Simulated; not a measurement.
# S8Nb4Na4Be6Cr6P6, a composed functional: a self-consistent calculation at fixed positions

Program: an electronic-structure code (development build), plane waves with its own PAW datasets. The cell is a stack of two films. It was generated, and needn't be a real material.

## Input

Lengths are in Å, energies in eV and positions fractional. Keys for the starting density, mixing and convergence are left out.

```yaml
crystal:
  lattice:
    - [3.556373, 0.005575, 0.021437]
    - [0.860516, 3.330357, -0.021171]
    - [0.287513, -0.377419, 47.611828]
  atoms:
    - { symbol: S, position: [0.319346, 0.945505, 0.117506] }
    - { symbol: S, position: [0.338139, 0.906115, 0.383582] }
    - { symbol: S, position: [0.669128, 0.250088, 0.249531] }
    - { symbol: S, position: [0.64207, 0.227672, 0.515698] }
    - { symbol: S, position: [0.330289, 0.878114, 0.174971] }
    - { symbol: S, position: [0.307402, 0.930977, 0.44085] }
    - { symbol: S, position: [0.662893, 0.22447, 0.043469] }
    - { symbol: S, position: [0.674505, 0.259062, 0.30752] }
    - { symbol: Nb, position: [0.014935, 0.559052, 0.147534] }
    - { symbol: Nb, position: [0.016007, 0.576787, 0.41165] }
    - { symbol: Nb, position: [0.996276, 0.563054, 0.016016] }
    - { symbol: Nb, position: [0.974648, 0.618106, 0.278979] }
    - { symbol: Na, position: [0.968165, 0.618071, 0.08222] }
    - { symbol: Na, position: [0.995727, 0.595507, 0.344949] }
    - { symbol: Na, position: [0.981686, 0.557123, 0.213818] }
    - { symbol: Na, position: [0.997662, 0.587874, 0.479951] }
    - { symbol: Be, position: [0.93859, 0.14748, 0.613924] }
    - { symbol: Be, position: [0.973366, 0.14199, 0.764104] }
    - { symbol: Be, position: [0.978228, 0.15276, 0.913592] }
    - { symbol: Be, position: [0.494066, 0.655687, 0.616047] }
    - { symbol: Be, position: [0.460742, 0.61134, 0.762264] }
    - { symbol: Be, position: [0.443269, 0.643633, 0.912543] }
    - { symbol: Cr, position: [0.454388, 0.171809, 0.565179] }
    - { symbol: Cr, position: [0.463408, 0.146197, 0.713003] }
    - { symbol: Cr, position: [0.481447, 0.132452, 0.861353] }
    - { symbol: Cr, position: [0.956764, 0.613498, 0.665788] }
    - { symbol: Cr, position: [0.955835, 0.645875, 0.814306] }
    - { symbol: Cr, position: [0.963219, 0.60649, 0.964044] }
    - { symbol: P, position: [0.420764, 0.131193, 0.647038] }
    - { symbol: P, position: [0.450741, 0.140896, 0.799227] }
    - { symbol: P, position: [0.453912, 0.156408, 0.94638] }
    - { symbol: P, position: [0.946979, 0.6426, 0.582867] }
    - { symbol: P, position: [0.952515, 0.670716, 0.729068] }
    - { symbol: P, position: [0.982747, 0.627848, 0.880613] }
kpoints:
  mp_grid: { grid: [5, 5, 1], shift: [0.0, 0.5, 0.0] }
magnetization:
  spin_polarized: false
scf:
  occupations: { method: fermi_dirac }
  lower_state_search: "off"
hamiltonian:
  pseudopotentials: { kind: paw }
  xc:
    exchange: { pbe: { weight: 1.0, kappa: 0.677, mu: 0.2511 } }
    correlation: { pbe: { weight: 1.0, beta: 0.0409 } }
basis:
  ecutwfc: 420
```

## Result

- Free energy: -57055.0405 eV per cell, -1678.0894 eV per atom (its zero depends on the PAW datasets)
- Energy extrapolated to zero smearing: -57054.5595 eV per cell
- Valence electrons: 262
- k-points at the start of the run: 13
- Spin: not polarised

Electrons near each atom are the smooth valence density's integral over a sphere (radii in Å: S 1.32, Nb 1.40, Na 1.40, Be 1.31, Cr 1.40, P 1.39). The spheres may overlap, only waves up to 11 Å⁻¹ are summed, and the values aren't ionic charges.

| Atom | Electrons |
|---|---|
| S 1 | 5.52 |
| S 2 | 5.59 |
| S 3 | 5.54 |
| S 4 | 5.14 |
| S 5 | 5.64 |
| S 6 | 5.55 |
| S 7 | 5.55 |
| S 8 | 5.58 |
| Nb 9 | 11.54 |
| Nb 10 | 11.54 |
| Nb 11 | 11.37 |
| Nb 12 | 11.49 |
| Na 13 | 8.46 |
| Na 14 | 8.45 |
| Na 15 | 8.50 |
| Na 16 | 8.41 |
| Be 17 | 2.17 |
| Be 18 | 1.98 |
| Be 19 | 2.10 |
| Be 20 | 2.21 |
| Be 21 | 1.97 |
| Be 22 | 2.10 |
| Cr 23 | 13.28 |
| Cr 24 | 13.31 |
| Cr 25 | 13.21 |
| Cr 26 | 13.25 |
| Cr 27 | 13.33 |
| Cr 28 | 13.49 |
| P 29 | 4.88 |
| P 30 | 4.82 |
| P 31 | 4.86 |
| P 32 | 4.88 |
| P 33 | 4.85 |
| P 34 | 4.82 |

Long-wave Fourier components of the smooth valence density, as its integral over the cell times exp(-iG·r), in electrons:

| h k l | d, Å | Re | Im |
|---|---|---|---|
| 0 0 1 | 47.605 | 5.66 | 6.62 |
| 0 0 2 | 23.802 | -7.00 | 1.09 |
| 0 0 3 | 15.868 | 4.93 | -1.17 |
| 0 0 4 | 11.901 | -4.23 | 3.16 |
| 0 0 5 | 9.521 | 3.75 | -7.38 |
| 0 0 6 | 7.934 | 12.2 | -1.46 |
| 0 0 7 | 6.801 | 33.1 | 23.4 |
| 0 0 8 | 5.951 | -14.7 | 2.13 |
| 0 0 9 | 5.289 | -7.76 | -6.10 |
| 0 0 10 | 4.761 | -6.76 | 11.5 |
| 0 0 11 | 4.328 | -9.59 | -7.46 |
| 0 0 12 | 3.967 | -4.31 | 21.8 |
| 0 0 13 | 3.662 | -38.5 | -21.9 |
| 1 0 0 | 3.442 | 46.3 | 2.48 |

This state isn't known to be the ground state.
